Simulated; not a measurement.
# Ge2LaCo2, a composed functional: a self-consistent calculation at fixed positions

Program: an electronic-structure code (development build), plane waves with its own PAW datasets. The cell is a known structure type with other elements put in, then strained and with its atoms displaced. It was generated, and needn't be a real material.

## Input

Lengths are in Å, energies in eV and positions fractional. Keys for the starting density, mixing and convergence are left out.

```yaml
crystal:
  lattice:
    - [0.024812, 4.211622, 0.054117]
    - [3.893098, 0.024812, 0.117557]
    - [1.814619, 2.051772, -4.881863]
  atoms:
    - { symbol: Ge, position: [0.4198, 0.353428, 0.281261] }
    - { symbol: Ge, position: [0.523673, 0.58276, 0.781177] }
    - { symbol: La, position: [0.064235, 0.984044, 0.984882] }
    - { symbol: Co, position: [0.769754, 0.209865, 0.534987] }
    - { symbol: Co, position: [0.211747, 0.76339, 0.490663] }
kpoints:
  mp_grid: { grid: [5, 5, 4], shift: [0.0, 0.5, 0.5] }
magnetization:
  spin_polarized: false
scf:
  occupations: { method: fermi_dirac }
  lower_state_search: "off"
hamiltonian:
  pseudopotentials: { kind: paw }
  xc:
    exchange: { pbe: { weight: 1.0, kappa: 1.073, mu: 0.2725 } }
    correlation: pbe
basis:
  ecutwfc: 420
```

## Result

- Free energy: -25256.0109 eV per cell, -5051.2022 eV per atom (its zero depends on the PAW datasets)
- Energy extrapolated to zero smearing: -25255.9287 eV per cell
- Valence electrons: 73
- k-points at the start of the run: 50
- Spin: not polarised

Electrons near each atom are the smooth valence density's integral over a sphere (radii in Å: Ge 1.40, La 1.40, Co 1.39). The spheres may overlap, only waves up to 11 Å⁻¹ are summed, and the values aren't ionic charges.

| Atom | Electrons |
|---|---|
| Ge 1 | 13.45 |
| Ge 2 | 13.50 |
| La 3 | 8.48 |
| Co 4 | 16.94 |
| Co 5 | 16.98 |

Long-wave Fourier components of the smooth valence density, as the integral over the cell of the density times exp(-iG·r), in electrons:

| h k l | d, Å | Re | Im |
|---|---|---|---|
| 0 0 1 | 4.960 | -22.5 | 3.13 |
| 1 0 0 | 3.912 | -10.1 | -5.77 |
| 1 0 1 | 3.840 | -10.4 | -1.48 |
| 0 1 0 | 3.695 | -5.75 | -2.27 |
| 0 1 1 | 3.549 | -9.60 | 0.95 |
| 1 1 1 | 2.872 | -4.69 | 0.72 |
| 1 -1 0 | 2.841 | -2.60 | -1.54 |
| 1 0 -1 | 2.634 | 7.08 | 0.46 |
| 0 1 -1 | 2.595 | 6.80 | 3.38 |
| 1 0 2 | 2.569 | 29.5 | -5.28 |
| 1 1 0 | 2.554 | 33.7 | 5.65 |
| 1 -1 1 | 2.493 | 15.9 | -1.74 |
| 0 0 2 | 2.480 | 8.04 | 3.67 |
| 0 1 2 | 2.449 | 12.5 | -1.50 |

This state isn't known to be the ground state. Spin polarisation was switched off, and a magnetic state may lie much lower.
